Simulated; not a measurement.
# Ta2C, a composed functional: a self-consistent calculation at fixed positions

Program: an electronic-structure code (development build), plane waves with its own PAW datasets. The cell matches entry 8101059 of the Crystallography Open Database, at 0.962 times its volume per atom.

## Input

Lengths are in Å, energies in eV and positions fractional. Keys for the starting density, mixing and convergence are left out.

```yaml
crystal:
  lattice:
    - [3.06590712, 0.0, 0.0]
    - [-1.53295356, 2.65515513, 0.0]
    - [0.0, 0.0, 4.88270807]
  atoms:
    - { symbol: Ta, position: [0.3333, 0.6667, 0.25201] }
    - { symbol: Ta, position: [0.6667, 0.3333, 0.74799] }
    - { symbol: C, position: [0.0, 0.0, 0.0] }
kpoints:
  mp_grid: { grid: [7, 7, 4], shift: [0.0, 0.0, 0.5] }
magnetization:
  spin_polarized: false
scf:
  occupations: { method: gaussian, width: 0.0141 }
hamiltonian:
  pseudopotentials: { kind: paw }
  xc:
    exchange: { pbe: { weight: 1.0, kappa: 1.101, mu: 0.273 } }
    correlation: { pbe: 1.0 }
basis:
  ecutwfc: 420
```

## Result

- Free energy: -20289.0271 eV per cell, -6763.0090 eV per atom (its zero depends on the PAW datasets)
- Energy extrapolated to zero smearing: -20289.0269 eV per cell
- Valence electrons: 30
- k-points at the start of the run: 56
- Spin: not polarised

Electrons near each atom are the smooth valence density's integral over a sphere (radii in Å: Ta 1.40, C 1.06). The spheres may overlap, only waves up to 11 Å⁻¹ are summed, and the values aren't ionic charges.

| Atom | Electrons |
|---|---|
| Ta 1 | 11.56 |
| Ta 2 | 11.56 |
| C 3 | 4.27 |

Long-wave Fourier components of the smooth valence density, as its integral over the cell times exp(-iG·r), in electrons:

| h k l | d, Å | Re | Im |
|---|---|---|---|
| 0 0 1 | 4.883 | 2.98 | 0.00 |
| 1 0 0 | 2.655 | -3.52 | 0.00 |
| 0 1 0 | 2.655 | -3.52 | 0.00 |
| 1 -1 0 | 2.655 | -3.52 | 0.00 |
| 0 0 2 | 2.441 | -7.94 | 0.00 |
| 1 0 1 | 2.333 | -6.12 | 0.00 |
| 1 0 -1 | 2.333 | 9.69 | 0.00 |
| 0 1 1 | 2.333 | 9.69 | 0.00 |
| 0 1 -1 | 2.333 | -6.12 | 0.00 |
| 1 -1 1 | 2.333 | 9.69 | 0.00 |
| 1 -1 -1 | 2.333 | -6.12 | 0.00 |
| 1 0 2 | 1.797 | 3.67 | 0.00 |
| 1 0 -2 | 1.797 | 3.64 | 0.00 |
| 0 1 2 | 1.797 | 3.64 | 0.00 |

This state isn't known to be the ground state.
